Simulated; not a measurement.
# Pd2SnTm, PBE +U: a self-consistent calculation at fixed positions

Program: an electronic-structure code (development build), plane waves with its own PAW datasets. The cell is strained, with displaced atoms. It was generated, and needn't be a real material.

## Input

Lengths are in Å, energies in eV and positions fractional. Keys for the starting density, mixing and convergence are left out.

```yaml
crystal:
  lattice:
    - [-0.0371, 3.300686, 3.370036]
    - [3.341837, -0.019701, 3.352637]
    - [3.32247, 3.26392, -0.000333]
  atoms:
    - { symbol: Pd, position: [0.186277, 0.298727, 0.24802], spin: 1.0 }
    - { symbol: Pd, position: [0.760908, 0.634697, 0.831124], spin: 1.0 }
    - { symbol: Sn, position: [0.945038, 0.942106, 0.089581] }
    - { symbol: Tm, position: [0.50036, 0.459151, 0.51238], spin: -2.0 }
kpoints:
  mp_grid: { grid: [5, 5, 5], shift: [0.0, 0.5, 0.0] }
magnetization:
  spin_polarized: true
scf:
  occupations: { method: fermi_dirac, width: 0.0608 }
hamiltonian:
  pseudopotentials: { kind: paw }
  xc: pbe
  hubbard:
    sites: [{ species: Tm, l: f, u_eff: 2.47 }]
    projectors: all-electron-ortho-atomic
basis:
  ecutwfc: 420
```

## Result

- Free energy: -32883.3627 eV per cell, -8220.8407 eV per atom (its zero depends on the PAW datasets)
- Energy extrapolated to zero smearing: -32883.3318 eV per cell
- Valence electrons: 73
- k-points at the start of the run: 63
- Spin: collinear
- Total spin moment of the cell: about -1.5 μB

Electrons near each atom are the smooth valence density's integral over a sphere (radii in Å: Pd 1.40, Sn 1.40, Tm 1.40). The spheres may overlap, only waves up to 11 Å⁻¹ are summed, and the values aren't ionic charges. The spin moments are the program's own, from other spheres that don't overlap.

| Atom | Electrons | Spin moment, μB |
|---|---|---|
| Pd 1 | 17.47 | 0.00 |
| Pd 2 | 17.45 | 0.00 |
| Sn 3 | 12.45 | 0.00 |
| Tm 4 | 21.07 | -1.50 |

Eigenvalues of the Hubbard occupation matrices (spin up; spin down):

- Tm 4 4f: 0.01 0.52 0.99 1.00 1.00 1.00 1.00; 1.00 1.00 1.00 1.00 1.00 1.00 1.00

Long-wave Fourier components of the smooth valence density, as its integral over the cell times exp(-iG·r), in electrons:

| h k l | d, Å | Re | Im |
|---|---|---|---|
| 1 0 0 | 3.885 | -2.27 | 4.45 |
| 0 1 0 | 3.859 | -21.4 | -3.86 |
| 0 0 1 | 3.828 | -2.59 | -5.58 |
| 1 1 1 | 3.828 | -7.29 | -1.64 |
| 1 1 0 | 3.361 | 0.31 | 1.11 |
| 0 1 1 | 3.350 | 0.71 | 2.20 |
| 1 0 1 | 3.292 | 3.19 | -1.42 |
| 1 0 -1 | 2.379 | 34.3 | 13.6 |
| 1 -1 0 | 2.368 | 32.9 | -4.12 |
| 1 2 1 | 2.367 | 32.8 | 14.0 |
| 2 1 1 | 2.358 | 36.0 | 10.5 |
| 0 1 -1 | 2.346 | 28.1 | 15.2 |
| 1 1 2 | 2.328 | 36.4 | -3.40 |
| 2 1 0 | 2.031 | -8.08 | 2.11 |

A later search on this cell and these settings reached a state 1.3 meV per atom lower, so the state above isn't the ground state. An open f shell has many self-consistent states, and a run often ends in a higher one.
